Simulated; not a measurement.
# B6Ba2H6, PBE: a self-consistent calculation at fixed positions

Program: an electronic-structure code (development build), plane waves with its own PAW datasets. The cell is a known structure type with other elements put in, then strained and with its atoms displaced. It was generated, and needn't be a real material.

## Input

Lengths are in Å, energies in eV and positions fractional. Keys for the starting density, mixing and convergence are left out.

```yaml
crystal:
  lattice:
    - [0.118401, 4.429248, 4.549091]
    - [4.383391, 0.129964, 4.537528]
    - [4.433322, 4.467615, 0.080034]
  atoms:
    - { symbol: B, position: [0.862512, 0.134824, 0.137965] }
    - { symbol: B, position: [0.13744, 0.860465, 0.134253] }
    - { symbol: B, position: [0.134965, 0.863173, 0.865159] }
    - { symbol: B, position: [0.863574, 0.138897, 0.862551] }
    - { symbol: B, position: [0.135996, 0.143309, 0.860589] }
    - { symbol: B, position: [0.86239, 0.862091, 0.142294] }
    - { symbol: Ba, position: [0.249714, 0.248243, 0.250197] }
    - { symbol: Ba, position: [0.752317, 0.745315, 0.752726] }
    - { symbol: H, position: [0.744748, 0.258255, 0.253812] }
    - { symbol: H, position: [0.255262, 0.741893, 0.25668] }
    - { symbol: H, position: [0.26107, 0.739526, 0.740382] }
    - { symbol: H, position: [0.741458, 0.257369, 0.742647] }
    - { symbol: H, position: [0.254355, 0.263024, 0.742209] }
    - { symbol: H, position: [0.744618, 0.745399, 0.254816] }
kpoints:
  mp_grid: { grid: [4, 4, 4], shift: [0.0, 0.0, 0.5] }
magnetization:
  spin_polarized: false
scf:
  occupations: { method: cold, width: 0.047 }
  lower_state_search: "off"
hamiltonian:
  pseudopotentials: { kind: paw }
  xc: pbe
total_charge: -2
basis:
  ecutwfc: 420
```

## Result

- Free energy: -12915.2075 eV per cell, -922.5148 eV per atom (its zero depends on the PAW datasets)
- Energy extrapolated to zero smearing: -12915.2069 eV per cell
- Valence electrons: 46
- k-points at the start of the run: 32
- Spin: not polarised

Electrons near each atom are the smooth valence density's integral over a sphere (radii in Å: B 1.15, Ba 1.40, H 0.66). The spheres may overlap, only waves up to 11 Å⁻¹ are summed, and the values aren't ionic charges.

| Atom | Electrons |
|---|---|
| B 1 | 3.99 |
| B 2 | 3.97 |
| B 3 | 3.94 |
| B 4 | 3.93 |
| B 5 | 3.82 |
| B 6 | 3.91 |
| Ba 7 | 7.55 |
| Ba 8 | 7.55 |
| H 9 | 0.92 |
| H 10 | 0.91 |
| H 11 | 0.88 |
| H 12 | 0.90 |
| H 13 | 0.89 |
| H 14 | 0.90 |

Long-wave Fourier components of the smooth valence density, as its integral over the cell times exp(-iG·r), in electrons:

| h k l | d, Å | Re | Im |
|---|---|---|---|
| 1 1 1 | 5.220 | 9.23 | -0.03 |
| 0 0 1 | 5.098 | 9.18 | -0.03 |
| 1 0 0 | 5.033 | 9.18 | 0.03 |
| 0 1 0 | 5.017 | 8.73 | -0.03 |
| 1 1 0 | 4.502 | -2.33 | -0.05 |
| 1 0 1 | 4.380 | -2.04 | 0.15 |
| 0 1 1 | 4.346 | -1.97 | -0.25 |
| 2 1 1 | 3.172 | 8.25 | 0.00 |
| 1 2 1 | 3.151 | 8.00 | 0.30 |
| 1 1 2 | 3.146 | 8.04 | -0.21 |
| 0 1 -1 | 3.108 | 7.68 | 0.32 |
| 1 0 -1 | 3.104 | 7.78 | 0.04 |
| 1 -1 0 | 3.028 | 7.33 | -0.04 |
| 2 2 1 | 2.736 | 1.18 | 0.09 |

This state isn't known to be the ground state.
